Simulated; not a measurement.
# PbNiF6, r2SCAN: a self-consistent calculation at fixed positions

Program: an electronic-structure code (development build), plane waves with its own PAW datasets. The cell matches entry 1527520 of the Crystallography Open Database, at 1.040 times its volume per atom.

## Input

Lengths are in Å, energies in eV and positions fractional. Keys for the starting density, mixing and convergence are left out.

```yaml
crystal:
  lattice:
    - [2.63939308, 1.52385689, 4.72828273]
    - [-2.63939308, 1.52385689, 4.72828273]
    - [0.0, -3.04770365, 4.72828273]
  atoms:
    - { symbol: Pb, position: [0.5, 0.5, 0.5] }
    - { symbol: Ni, position: [0.0, 0.0, 0.0] }
    - { symbol: F, position: [0.239, 0.619, 0.902] }
    - { symbol: F, position: [0.902, 0.239, 0.619] }
    - { symbol: F, position: [0.619, 0.902, 0.239] }
    - { symbol: F, position: [0.761, 0.381, 0.098] }
    - { symbol: F, position: [0.098, 0.761, 0.381] }
    - { symbol: F, position: [0.381, 0.098, 0.761] }
kpoints:
  mp_grid: { grid: [4, 4, 4], shift: [0.5, 0.5, 0.5] }
magnetization:
  spin_polarized: true
scf:
  occupations: { method: fermi_dirac, width: 0.0987 }
hamiltonian:
  pseudopotentials: { kind: paw }
  xc: r2scan
basis:
  ecutwfc: 500
```

## Result

- Free energy: -22624.4414 eV per cell, -2828.0552 eV per atom (its zero depends on the PAW datasets)
- Energy extrapolated to zero smearing: -22624.4391 eV per cell
- Valence electrons: 74
- k-points at the start of the run: 12
- Spin: collinear
- Total spin moment of the cell: about 2.0 μB

Electrons near each atom are the smooth valence density's integral over a sphere (radii in Å: Pb 1.40, Ni 1.38, F 0.96). The spheres may overlap, only waves up to 11 Å⁻¹ are summed, and the values aren't ionic charges. The spin moments are the program's own, from other spheres that don't overlap.

| Atom | Electrons | Spin moment, μB |
|---|---|---|
| Pb 1 | 11.91 | 0.01 |
| Ni 2 | 17.57 | 1.71 |
| F 3 | 6.71 | 0.04 |
| F 4 | 6.71 | 0.04 |
| F 5 | 6.71 | 0.04 |
| F 6 | 6.71 | 0.04 |
| F 7 | 6.71 | 0.04 |
| F 8 | 6.71 | 0.04 |

Long-wave Fourier components of the smooth valence density, as its integral over the cell times exp(-iG·r), in electrons:

| h k l | d, Å | Re | Im |
|---|---|---|---|
| 1 1 1 | 4.728 | 7.79 | 0.00 |
| 0 0 1 | 4.351 | 7.42 | 0.00 |
| 0 1 0 | 4.351 | 7.42 | 0.00 |
| 1 0 0 | 4.351 | 7.42 | 0.00 |
| 0 1 1 | 3.842 | 26.8 | 0.00 |
| 1 1 0 | 3.842 | 26.8 | 0.00 |
| 1 0 1 | 3.842 | 26.8 | 0.00 |
| 1 2 1 | 2.802 | 17.2 | 0.00 |
| 1 1 2 | 2.802 | 17.2 | 0.00 |
| 2 1 1 | 2.802 | 17.2 | 0.00 |
| 0 1 -1 | 2.639 | 4.32 | 0.00 |
| 1 0 -1 | 2.639 | 4.32 | 0.00 |
| 1 -1 0 | 2.639 | 4.32 | 0.00 |
| 1 2 2 | 2.410 | 4.99 | 0.00 |

This state isn't known to be the ground state.
